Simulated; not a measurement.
# Pb2Au4, r2SCAN: a self-consistent calculation at fixed positions

Program: an electronic-structure code (development build), plane waves with its own PAW datasets. The cell is strained, with displaced atoms. It was generated, and needn't be a real material.

## Input

Lengths are in Å, energies in eV and positions fractional. Keys for the starting density, mixing and convergence are left out.

```yaml
crystal:
  lattice:
    - [0.056071, 3.909317, 4.081033]
    - [3.741333, 0.078583, 4.058521]
    - [3.770466, 3.915937, 0.049451]
  atoms:
    - { symbol: Pb, position: [0.002349, 0.022579, 0.003383] }
    - { symbol: Pb, position: [0.249941, 0.256223, 0.254356] }
    - { symbol: Au, position: [0.612238, 0.628408, 0.625207] }
    - { symbol: Au, position: [0.12936, 0.632552, 0.615541] }
    - { symbol: Au, position: [0.649907, 0.615061, 0.114466] }
    - { symbol: Au, position: [0.642854, 0.113014, 0.620166] }
kpoints:
  mp_grid: { grid: [4, 4, 4], shift: [0.5, 0.5, 0.0] }
magnetization:
  spin_polarized: false
scf:
  occupations: { method: fermi_dirac, width: 0.1274 }
  lower_state_search: "off"
hamiltonian:
  pseudopotentials: { kind: paw }
  xc: r2scan
basis:
  ecutwfc: 500
```

## Result

- Free energy: -76495.4992 eV per cell, -12749.2499 eV per atom (its zero depends on the PAW datasets)
- Energy extrapolated to zero smearing: -76495.4620 eV per cell
- Valence electrons: 104
- k-points at the start of the run: 32
- Spin: not polarised

Electrons near each atom are the smooth valence density's integral over a sphere (radii in Å: Pb 1.40, Au 1.40). The spheres may overlap, only waves up to 11 Å⁻¹ are summed, and the values aren't ionic charges.

| Atom | Electrons |
|---|---|
| Pb 1 | 12.02 |
| Pb 2 | 12.01 |
| Au 3 | 18.01 |
| Au 4 | 18.05 |
| Au 5 | 18.04 |
| Au 6 | 18.06 |

Long-wave Fourier components of the smooth valence density, as its integral over the cell times exp(-iG·r), in electrons:

| h k l | d, Å | Re | Im |
|---|---|---|---|
| 1 1 1 | 4.546 | -11.9 | -11.9 |
| 0 0 1 | 4.473 | -11.7 | 10.7 |
| 1 0 0 | 4.456 | -9.23 | 12.5 |
| 0 1 0 | 4.424 | -10.8 | 10.6 |
| 1 1 0 | 4.045 | 1.00 | -1.08 |
| 1 0 1 | 3.872 | 0.78 | -0.06 |
| 0 1 1 | 3.727 | -3.47 | -1.05 |
| 2 1 1 | 2.822 | 13.6 | -6.21 |
| 0 1 -1 | 2.772 | 13.5 | -2.74 |
| 1 2 1 | 2.750 | 13.1 | -4.27 |
| 1 0 -1 | 2.732 | 13.6 | 2.89 |
| 1 1 2 | 2.716 | 13.2 | -2.23 |
| 1 -1 0 | 2.656 | 12.8 | 1.60 |
| 2 2 1 | 2.432 | 18.9 | -20.3 |

This state isn't known to be the ground state.
